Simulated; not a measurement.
# GaSb, r2SCAN: a self-consistent calculation at fixed positions

Program: an electronic-structure code (development build), plane waves with its own PAW datasets. The cell is a known structure type with other elements put in, then strained and with its atoms displaced. It was generated, and needn't be a real material.

## Input

Lengths are in Å, energies in eV and positions fractional. Keys for the starting density, mixing and convergence are left out.

```yaml
crystal:
  lattice:
    - [-0.114053, 2.944474, 3.05073]
    - [2.969106, -0.124584, 3.06126]
    - [2.899825, 2.885723, -0.055302]
  atoms:
    - { symbol: Ga, position: [0.976698, 0.024176, 0.994243] }
    - { symbol: Sb, position: [0.243253, 0.257806, 0.250025] }
kpoints:
  mp_grid: { grid: [5, 5, 5], shift: [0.0, 0.0, 0.0] }
magnetization:
  spin_polarized: false
scf:
  occupations: { method: fermi_dirac }
  lower_state_search: "off"
hamiltonian:
  pseudopotentials: { kind: paw }
  xc: r2scan
basis:
  ecutwfc: 500
```

## Result

- Free energy: -10289.6981 eV per cell, -5144.8491 eV per atom (its zero depends on the PAW datasets)
- Energy extrapolated to zero smearing: -10289.6964 eV per cell
- Valence electrons: 28
- k-points at the start of the run: 63
- Spin: not polarised

Electrons near each atom are the smooth valence density's integral over a sphere (radii in Å: Ga 1.40, Sb 1.40). The spheres may overlap, only waves up to 11 Å⁻¹ are summed, and the values aren't ionic charges.

| Atom | Electrons |
|---|---|
| Ga 1 | 12.17 |
| Sb 2 | 13.31 |

Long-wave Fourier components of the smooth valence density, as its integral over the cell times exp(-iG·r), in electrons:

| h k l | d, Å | Re | Im |
|---|---|---|---|
| 0 1 0 | 3.563 | 9.28 | -11.6 |
| 1 0 0 | 3.546 | 10.2 | -8.67 |
| 0 0 1 | 3.450 | 9.75 | -9.57 |
| 1 1 1 | 3.368 | 9.71 | 10.0 |
| 1 1 0 | 3.083 | 0.10 | 0.00 |
| 0 1 1 | 2.987 | 0.14 | -0.61 |
| 1 0 1 | 2.973 | 0.06 | 1.26 |
| 1 -1 0 | 2.175 | 13.5 | 2.77 |
| 0 1 -1 | 2.164 | 13.6 | -1.70 |
| 1 0 -1 | 2.162 | 13.7 | 1.07 |
| 1 2 1 | 2.128 | 13.5 | -1.25 |
| 2 1 1 | 2.116 | 13.3 | 1.48 |
| 1 1 2 | 2.045 | 13.0 | 0.42 |
| 1 2 0 | 1.862 | 6.70 | 4.24 |

This state isn't known to be the ground state.
